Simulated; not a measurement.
# Ag4S6Se2, PBE: a self-consistent calculation at fixed positions

Program: an electronic-structure code (development build), plane waves with its own PAW datasets. The cell is a known structure type with other elements put in, then strained and with its atoms displaced. It was generated, and needn't be a real material.

## Input

Lengths are in Å, energies in eV and positions fractional. Keys for the starting density, mixing and convergence are left out.

```yaml
crystal:
  lattice:
    - [3.27111, 5.755158, -0.092713]
    - [3.347089, -5.799713, 0.099165]
    - [3.098906, 0.095272, -6.769215]
  atoms:
    - { symbol: Ag, position: [0.513409, 0.9702, 0.828212] }
    - { symbol: Ag, position: [0.914518, 0.44862, 0.371348] }
    - { symbol: S, position: [0.81531, 0.047114, 0.547151] }
    - { symbol: S, position: [0.079998, 0.802218, 0.073299] }
    - { symbol: Ag, position: [0.150835, 0.284543, 0.91871] }
    - { symbol: Ag, position: [0.239915, 0.12496, 0.445133] }
    - { symbol: Se, position: [0.596938, 0.812526, 0.406941] }
    - { symbol: Se, position: [0.779184, 0.567873, 0.908064] }
    - { symbol: S, position: [0.792892, 0.253531, 0.063308] }
    - { symbol: S, position: [0.238799, 0.783612, 0.531731] }
    - { symbol: S, position: [0.510554, 0.395181, 0.645187] }
    - { symbol: S, position: [0.438306, 0.519516, 0.078431] }
kpoints:
  mp_grid: { grid: [4, 4, 3], shift: [0.0, 0.5, 0.0] }
magnetization:
  spin_polarized: false
scf:
  occupations: { method: fermi_dirac }
  lower_state_search: "off"
hamiltonian:
  pseudopotentials: { kind: paw }
  xc: pbe
basis:
  ecutwfc: 420
```

## Result

- Free energy: -46710.4347 eV per cell, -3892.5362 eV per atom (its zero depends on the PAW datasets)
- Energy extrapolated to zero smearing: -46710.3838 eV per cell
- Valence electrons: 144
- k-points at the start of the run: 24
- Spin: not polarised

Electrons near each atom are the smooth valence density's integral over a sphere (radii in Å: Ag 1.40, S 1.32, Se 1.40). The spheres may overlap, only waves up to 11 Å⁻¹ are summed, and the values aren't ionic charges.

| Atom | Electrons |
|---|---|
| Ag 1 | 18.04 |
| Ag 2 | 18.02 |
| S 3 | 5.60 |
| S 4 | 5.20 |
| Ag 5 | 18.21 |
| Ag 6 | 18.10 |
| Se 7 | 15.04 |
| Se 8 | 15.04 |
| S 9 | 5.39 |
| S 10 | 5.40 |
| S 11 | 5.19 |
| S 12 | 5.36 |

Long-wave Fourier components of the smooth valence density, as its integral over the cell times exp(-iG·r), in electrons:

| h k l | d, Å | Re | Im |
|---|---|---|---|
| 0 0 1 | 6.769 | -4.11 | 5.15 |
| 1 -1 0 | 5.775 | -4.21 | 1.39 |
| 0 1 0 | 5.396 | -0.09 | -10.8 |
| 1 0 0 | 5.281 | -1.86 | 1.77 |
| 1 0 1 | 5.241 | 5.37 | -11.7 |
| 0 1 1 | 5.225 | -12.6 | 5.11 |
| 1 -1 1 | 4.468 | 1.60 | 1.93 |
| 1 -1 -1 | 4.322 | 2.76 | -0.12 |
| 0 1 -1 | 3.634 | -16.0 | -13.0 |
| 1 0 -1 | 3.559 | 0.55 | 16.7 |
| 1 0 2 | 3.522 | 6.26 | -7.38 |
| 0 1 2 | 3.481 | 4.10 | -8.67 |
| 0 0 2 | 3.385 | 28.9 | 53.1 |
| 1 1 1 | 3.307 | -5.53 | 0.44 |

This state isn't known to be the ground state.
